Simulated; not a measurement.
# Yb2Pt2, HSE06: a self-consistent calculation at fixed positions

Program: an electronic-structure code (development build), plane waves with its own PAW datasets. The cell is a known structure type with other elements put in, at an estimated volume. It was generated, and needn't be a real material.

## Input

Lengths are in Å, energies in eV and positions fractional. Keys for the starting density, mixing and convergence are left out.

```yaml
crystal:
  lattice:
    - [3.591718, 0.0, 0.0]
    - [1.795859, -5.028499, 0.0]
    - [0.0, 0.0, -4.241702]
  atoms:
    - { symbol: Yb, position: [0.131, 0.738, 0.75] }
    - { symbol: Yb, position: [0.869, 0.262, 0.25] }
    - { symbol: Pt, position: [0.416, 0.168, 0.75] }
    - { symbol: Pt, position: [0.584, 0.832, 0.25] }
kpoints:
  mp_grid: { grid: [3, 2, 3], shift: [0, 0, 0] }
magnetization:
  spin_polarized: false
scf:
  occupations: { method: fermi_dirac }
hamiltonian:
  pseudopotentials: { kind: paw }
  xc: hse06
basis:
  ecutwfc: 420
```

## Result

The hybrid ran on the mesh above. Its free energy and density were then corrected to a 5×4×4 mesh, by adding the change that a PBE run showed between the two meshes.

- Free energy: -52641.0902 eV per cell, -13160.2726 eV per atom (its zero depends on the PAW datasets)
- Valence electrons: 84
- k-points at the start of the run: 8
- Spin: not polarised

Electrons near each atom are the smooth valence density's integral over a sphere (radii in Å: Yb 1.40, Pt 1.40). The spheres may overlap, only waves up to 11 Å⁻¹ are summed, and the values aren't ionic charges.

| Atom | Electrons |
|---|---|
| Yb 1 | 22.38 |
| Yb 2 | 22.38 |
| Pt 3 | 17.30 |
| Pt 4 | 17.30 |

Long-wave Fourier components of the smooth valence density, as the integral over the cell of the density times exp(-iG·r), in electrons:

| h k l | d, Å | Re | Im |
|---|---|---|---|
| 0 1 0 | 5.029 | 11.7 | 0.00 |
| 1 0 0 | 3.382 | 3.14 | 0.00 |
| 1 1 0 | 3.382 | 3.14 | 0.00 |
| 0 1 1 | 3.242 | -14.0 | 0.00 |
| 0 1 -1 | 3.242 | 14.0 | 0.00 |
| 1 0 1 | 2.645 | 32.1 | 0.00 |
| 1 0 -1 | 2.645 | -32.1 | 0.00 |
| 1 1 1 | 2.645 | -32.1 | 0.00 |
| 1 1 -1 | 2.645 | 32.1 | 0.00 |
| 0 2 0 | 2.514 | -38.5 | 0.00 |
| 1 -1 0 | 2.451 | -22.3 | 0.00 |
| 1 2 0 | 2.451 | -22.3 | 0.00 |
| 0 2 1 | 2.163 | 16.4 | 0.00 |
| 0 2 -1 | 2.163 | -16.4 | 0.00 |

This state isn't known to be the ground state.
